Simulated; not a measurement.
# Pd4Dy4, PBE +U: a self-consistent calculation at fixed positions

Program: an electronic-structure code (development build), plane waves with its own PAW datasets. The cell is a known structure type with other elements put in, then strained and with its atoms displaced. It was generated, and needn't be a real material.

## Input

Lengths are in Å, energies in eV and positions fractional. Keys for the starting density, mixing and convergence are left out.

```yaml
crystal:
  lattice:
    - [7.176465, 0.113833, 0.091247]
    - [0.067522, 4.242947, -0.125816]
    - [0.070609, -0.164134, 5.446008]
  atoms:
    - { symbol: Pd, position: [0.076766, 0.302235, 0.597314], spin: 1.0 }
    - { symbol: Pd, position: [0.468615, 0.718321, 0.071389], spin: 1.0 }
    - { symbol: Pd, position: [0.564565, 0.249898, 0.900917], spin: 1.0 }
    - { symbol: Pd, position: [0.963755, 0.729998, 0.395182], spin: 1.0 }
    - { symbol: Dy, position: [0.152759, 0.275677, 0.142618], spin: 5.0 }
    - { symbol: Dy, position: [0.338822, 0.715825, 0.621647], spin: 5.0 }
    - { symbol: Dy, position: [0.700578, 0.235263, 0.336244], spin: 5.0 }
    - { symbol: Dy, position: [0.795386, 0.791306, 0.871517], spin: 5.0 }
kpoints:
  mp_grid: { grid: [3, 4, 4], shift: [0.5, 0.5, 0.5] }
magnetization:
  spin_polarized: true
scf:
  occupations: { method: fermi_dirac, width: 0.1078 }
hamiltonian:
  pseudopotentials: { kind: paw }
  xc: pbe
  hubbard:
    projectors: all-electron-ortho-atomic
    sites:
      - { species: Dy, l: f, u_eff: 3.92 }
      - { species: Pd, l: d, u_eff: 2.7 }
basis:
  ecutwfc: 420
```

## Result

- Free energy: -70309.3881 eV per cell, -8788.6735 eV per atom (its zero depends on the PAW datasets)
- Energy extrapolated to zero smearing: -70309.2493 eV per cell
- Valence electrons: 152
- k-points at the start of the run: 24
- Spin: collinear
- Total spin moment of the cell: about 20.6 μB

Electrons near each atom are the smooth valence density's integral over a sphere (radii in Å: Pd 1.40, Dy 1.40). The spheres may overlap, only waves up to 11 Å⁻¹ are summed, and the values aren't ionic charges. The spin moments are the program's own, from other spheres that don't overlap.

| Atom | Electrons | Spin moment, μB |
|---|---|---|
| Pd 1 | 17.77 | 0.00 |
| Pd 2 | 17.88 | 0.00 |
| Pd 3 | 17.94 | 0.00 |
| Pd 4 | 17.76 | 0.00 |
| Dy 5 | 17.89 | 4.93 |
| Dy 6 | 17.86 | 4.92 |
| Dy 7 | 17.88 | 4.97 |
| Dy 8 | 17.99 | 4.97 |

Long-wave Fourier components of the smooth valence density, as the integral over the cell of the density times exp(-iG·r), in electrons:

| h k l | d, Å | Re | Im |
|---|---|---|---|
| 1 0 0 | 7.172 | -0.28 | 3.78 |
| 0 0 1 | 5.437 | 2.96 | -2.03 |
| 1 0 1 | 4.391 | -26.3 | 0.98 |
| 1 0 -1 | 4.277 | -30.8 | 17.5 |
| 0 1 0 | 4.236 | -9.65 | -0.20 |
| 1 1 0 | 3.701 | -2.46 | 5.29 |
| 1 -1 0 | 3.595 | -1.53 | 17.2 |
| 2 0 0 | 3.586 | 6.47 | -10.7 |
| 0 1 -1 | 3.444 | 18.1 | -1.95 |
| 0 1 1 | 3.248 | -7.96 | -0.24 |
| 1 1 -1 | 3.116 | -9.67 | 0.83 |
| 1 -1 1 | 3.093 | 17.4 | 5.83 |
| 2 0 1 | 3.031 | -10.7 | -8.11 |
| 1 1 1 | 3.006 | -12.3 | -3.75 |

This state isn't known to be the ground state. An open f shell has many self-consistent states, and a run often ends in a higher one.
